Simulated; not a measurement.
# Sn2O4, a composed functional: a self-consistent calculation at fixed positions

Program: an electronic-structure code (development build), plane waves with its own PAW datasets. The cell is strained, with displaced atoms. It was generated, and needn't be a real material.

## Input

Lengths are in Å, energies in eV and positions fractional. Keys for the starting density, mixing and convergence are left out.

```yaml
crystal:
  lattice:
    - [4.756946, 0.103037, 0.018209]
    - [0.103037, 4.567054, 0.028504]
    - [0.012246, 0.01917, 3.214072]
  atoms:
    - { symbol: Sn, position: [0.990846, 0.007328, 0.029237] }
    - { symbol: Sn, position: [0.536346, 0.529793, 0.495452] }
    - { symbol: O, position: [0.30879, 0.324848, 0.064256] }
    - { symbol: O, position: [0.202832, 0.810211, 0.503571] }
    - { symbol: O, position: [0.705826, 0.666038, 0.99431] }
    - { symbol: O, position: [0.815597, 0.166005, 0.560568] }
kpoints:
  mp_grid: { grid: [2, 3, 4], shift: [0, 0, 0] }
magnetization:
  spin_polarized: false
scf:
  occupations: { method: gaussian, width: 0.0211 }
hamiltonian:
  pseudopotentials: { kind: paw }
  xc:
    exchange: pbe
    correlation: pbe
    exx: { coeff: 0.338, omega: 0.172 }
total_charge: -2
basis:
  ecutwfc: 420
```

## Result

The hybrid ran on the mesh above. Its free energy and density were then corrected to a 4×4×6 mesh, by adding the change that a PBE run showed between the two meshes.

- Free energy: -14297.0058 eV per cell, -2382.8343 eV per atom (its zero depends on the PAW datasets)
- Valence electrons: 54
- k-points at the start of the run: 14
- Spin: not polarised

Electrons near each atom are the smooth valence density's integral over a sphere (radii in Å: Sn 1.40, O 0.95). The spheres may overlap, only waves up to 11 Å⁻¹ are summed, and the values aren't ionic charges.

| Atom | Electrons |
|---|---|
| Sn 1 | 13.36 |
| Sn 2 | 13.42 |
| O 3 | 5.88 |
| O 4 | 5.96 |
| O 5 | 6.04 |
| O 6 | 6.05 |

Long-wave Fourier components of the smooth valence density, as its integral over the cell times exp(-iG·r), in electrons:

| h k l | d, Å | Re | Im |
|---|---|---|---|
| 1 0 0 | 4.753 | 0.60 | 2.97 |
| 0 1 0 | 4.564 | -0.27 | 1.67 |
| 1 1 0 | 3.367 | 20.0 | -3.18 |
| 1 -1 0 | 3.222 | 19.9 | 0.70 |
| 0 0 1 | 3.214 | -0.17 | -1.66 |
| 1 0 1 | 2.671 | 6.06 | -0.35 |
| 1 0 -1 | 2.654 | 11.8 | -0.45 |
| 0 1 1 | 2.643 | 6.54 | -1.74 |
| 0 1 -1 | 2.613 | 7.20 | -2.41 |
| 2 0 0 | 2.377 | 0.57 | -0.93 |
| 1 1 1 | 2.341 | -10.7 | 3.50 |
| 1 1 -1 | 2.309 | -12.5 | 1.41 |
| 0 2 0 | 2.282 | 3.70 | -3.82 |
| 1 -1 -1 | 2.279 | 12.4 | 3.36 |

This state isn't known to be the ground state.
